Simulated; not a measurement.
# TlAg2PS4, a composed functional: a self-consistent calculation at fixed positions

Program: an electronic-structure code (development build), plane waves with its own PAW datasets. The cell is a known structure type with other elements put in, at an estimated volume, with no exact symmetry. It was generated, and needn't be a real material.

## Input

Lengths are in Å, energies in eV and positions fractional. Keys for the starting density, mixing and convergence are left out.

```yaml
crystal:
  lattice:
    - [-3.23277951, 3.26863309, 4.12344204]
    - [3.18307606, -3.16516335, 3.99880932]
    - [3.36344716, 3.29582999, -4.0392517]
  atoms:
    - { symbol: Tl, position: [0.506475, 0.507295, 0.011225] }
    - { symbol: Ag, position: [0.75175, 0.26394, 0.499565] }
    - { symbol: Ag, position: [0.245212, 0.74491, 0.494674] }
    - { symbol: P, position: [0.007179, 0.004305, 0.002154] }
    - { symbol: S, position: [0.324942, 0.319852, 0.360962] }
    - { symbol: S, position: [0.679746, 0.03499, 0.997055] }
    - { symbol: S, position: [0.967259, 0.956418, 0.64553] }
    - { symbol: S, position: [0.049538, 0.670706, 0.002001] }
kpoints:
  mp_grid: { grid: [4, 4, 4], shift: [0.5, 0.0, 0.5] }
magnetization:
  spin_polarized: false
scf:
  occupations: { method: fermi_dirac }
  lower_state_search: "off"
hamiltonian:
  pseudopotentials: { kind: paw }
  xc: { exchange: r2scan, correlation: pbe }
basis:
  ecutwfc: 500
```

## Result

- Free energy: -31049.4619 eV per cell, -3881.1827 eV per atom (its zero depends on the PAW datasets)
- Energy extrapolated to zero smearing: -31049.4619 eV per cell
- Valence electrons: 80
- k-points at the start of the run: 32
- Spin: not polarised

Electrons near each atom are the smooth valence density's integral over a sphere (radii in Å: Tl 1.40, Ag 1.40, P 1.39, S 1.32). The spheres may overlap, only waves up to 11 Å⁻¹ are summed, and the values aren't ionic charges.

| Atom | Electrons |
|---|---|
| Tl 1 | 11.16 |
| Ag 2 | 18.01 |
| Ag 3 | 18.05 |
| P 4 | 5.66 |
| S 5 | 5.57 |
| S 6 | 5.53 |
| S 7 | 5.59 |
| S 8 | 5.55 |

Long-wave Fourier components of the smooth valence density, as its integral over the cell times exp(-iG·r), in electrons:

| h k l | d, Å | Re | Im |
|---|---|---|---|
| 1 0 0 | 5.168 | -1.35 | -0.13 |
| 1 0 -1 | 5.127 | -2.05 | -0.66 |
| 0 1 0 | 5.062 | -4.05 | 0.55 |
| 0 1 -1 | 5.039 | -0.50 | -0.51 |
| 0 0 1 | 4.728 | -15.7 | -1.16 |
| 1 -1 0 | 4.542 | -16.0 | -1.19 |
| 1 1 -1 | 4.060 | -21.3 | 0.79 |
| 1 -1 1 | 3.280 | 28.5 | 1.49 |
| 1 -1 -1 | 3.271 | 28.5 | 1.46 |
| 1 1 0 | 3.094 | 34.2 | 7.69 |
| 2 0 -1 | 3.068 | 33.6 | -9.11 |
| 1 1 -2 | 3.066 | 33.9 | 7.53 |
| 0 2 -1 | 2.987 | 33.7 | -10.6 |
| 1 0 1 | 2.814 | -7.47 | 5.78 |

This state isn't known to be the ground state.
